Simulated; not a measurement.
# Li4Si4H15, PBE: a self-consistent calculation at fixed positions

Program: an electronic-structure code (development build), plane waves with its own PAW datasets. The cell is a crystal's, with a point defect. It was generated, and needn't be a real material.

## Input

Lengths are in Å, energies in eV and positions fractional. Keys for the starting density, mixing and convergence are left out.

```yaml
crystal:
  lattice:
    - [6.950757, 3.989906, 0.016556]
    - [-2.347957, 4.043665, -0.029285]
    - [2.338711, 3.983281, 7.53355]
  atoms:
    - { symbol: Li, position: [0.16759, 0.500789, 0.998415] }
    - { symbol: Li, position: [0.668921, 5.3e-05, 0.997117] }
    - { symbol: Li, position: [0.079932, 0.747945, 0.496565] }
    - { symbol: Li, position: [0.582898, 0.263174, 0.491633] }
    - { symbol: Si, position: [0.379361, 0.711806, 0.5754] }
    - { symbol: Si, position: [0.880437, 0.217751, 0.573539] }
    - { symbol: Si, position: [0.293759, 0.965407, 0.074448] }
    - { symbol: Si, position: [0.794703, 0.45917, 0.07014] }
    - { symbol: H, position: [0.453646, 0.796527, 0.41677] }
    - { symbol: H, position: [0.956585, 0.293064, 0.414984] }
    - { symbol: H, position: [0.372844, 0.038927, 0.918969] }
    - { symbol: H, position: [0.87662, 0.542036, 0.918332] }
    - { symbol: H, position: [0.289268, 0.484516, 0.627115] }
    - { symbol: H, position: [0.78737, 0.988275, 0.627935] }
    - { symbol: H, position: [0.330259, 0.738394, 0.127635] }
    - { symbol: H, position: [0.485973, 0.684516, 0.625402] }
    - { symbol: H, position: [0.983821, 0.187526, 0.62749] }
    - { symbol: H, position: [0.335838, 0.130592, 0.124383] }
    - { symbol: H, position: [0.838262, 0.629655, 0.126966] }
    - { symbol: H, position: [0.287352, 0.879786, 0.62603] }
    - { symbol: H, position: [0.791357, 0.385869, 0.621776] }
    - { symbol: H, position: [0.1398, 0.935645, 0.128141] }
    - { symbol: H, position: [0.639882, 0.436247, 0.12681] }
kpoints:
  mp_grid: { grid: [3, 4, 3], shift: [0.0, 0.5, 0.5] }
magnetization:
  spin_polarized: false
scf:
  occupations: { method: fermi_dirac, width: 0.0359 }
  lower_state_search: "off"
hamiltonian:
  pseudopotentials: { kind: paw }
  xc: pbe
total_charge: 2
basis:
  ecutwfc: 420
```

## Result

- Free energy: -3568.7890 eV per cell, -155.1647 eV per atom (its zero depends on the PAW datasets)
- Energy extrapolated to zero smearing: -3568.7688 eV per cell
- Valence electrons: 41
- k-points at the start of the run: 18
- Spin: not polarised

Electrons near each atom are the smooth valence density's integral over a sphere (radii in Å: Li 1.40, Si 1.40, H 0.66). The spheres may overlap, only waves up to 11 Å⁻¹ are summed, and the values aren't ionic charges.

| Atom | Electrons |
|---|---|
| Li 1 | 2.27 |
| Li 2 | 2.31 |
| Li 3 | 2.33 |
| Li 4 | 2.25 |
| Si 5 | 5.57 |
| Si 6 | 5.57 |
| Si 7 | 5.63 |
| Si 8 | 4.96 |
| H 9 | 0.91 |
| H 10 | 0.91 |
| H 11 | 0.93 |
| H 12 | 0.94 |
| H 13 | 0.95 |
| H 14 | 0.94 |
| H 15 | 0.95 |
| H 16 | 0.97 |
| H 17 | 0.97 |
| H 18 | 0.99 |
| H 19 | 0.92 |
| H 20 | 0.97 |
| H 21 | 0.99 |
| H 22 | 0.98 |
| H 23 | 0.97 |

Long-wave Fourier components of the smooth valence density, as its integral over the cell times exp(-iG·r), in electrons:

| h k l | d, Å | Re | Im |
|---|---|---|---|
| 0 0 1 | 7.539 | -0.44 | 0.40 |
| 1 0 1 | 7.089 | -0.79 | -0.04 |
| 1 0 0 | 7.065 | -0.16 | -0.60 |
| 0 1 0 | 4.482 | -0.29 | 0.82 |
| 0 1 1 | 4.450 | 0.69 | 0.41 |
| 1 0 2 | 4.266 | -0.60 | 0.58 |
| 1 0 -1 | 4.250 | 0.23 | -0.57 |
| 1 -1 0 | 4.047 | -9.56 | -0.55 |
| 1 1 1 | 4.030 | -10.4 | 0.52 |
| 2 0 1 | 4.007 | -10.9 | -0.79 |
| 0 0 2 | 3.770 | 13.6 | -11.9 |
| 1 -1 1 | 3.585 | -4.25 | -4.46 |
| 1 1 0 | 3.567 | 3.66 | -3.84 |
| 1 -1 -1 | 3.547 | 5.14 | -3.93 |

This state isn't known to be the ground state.
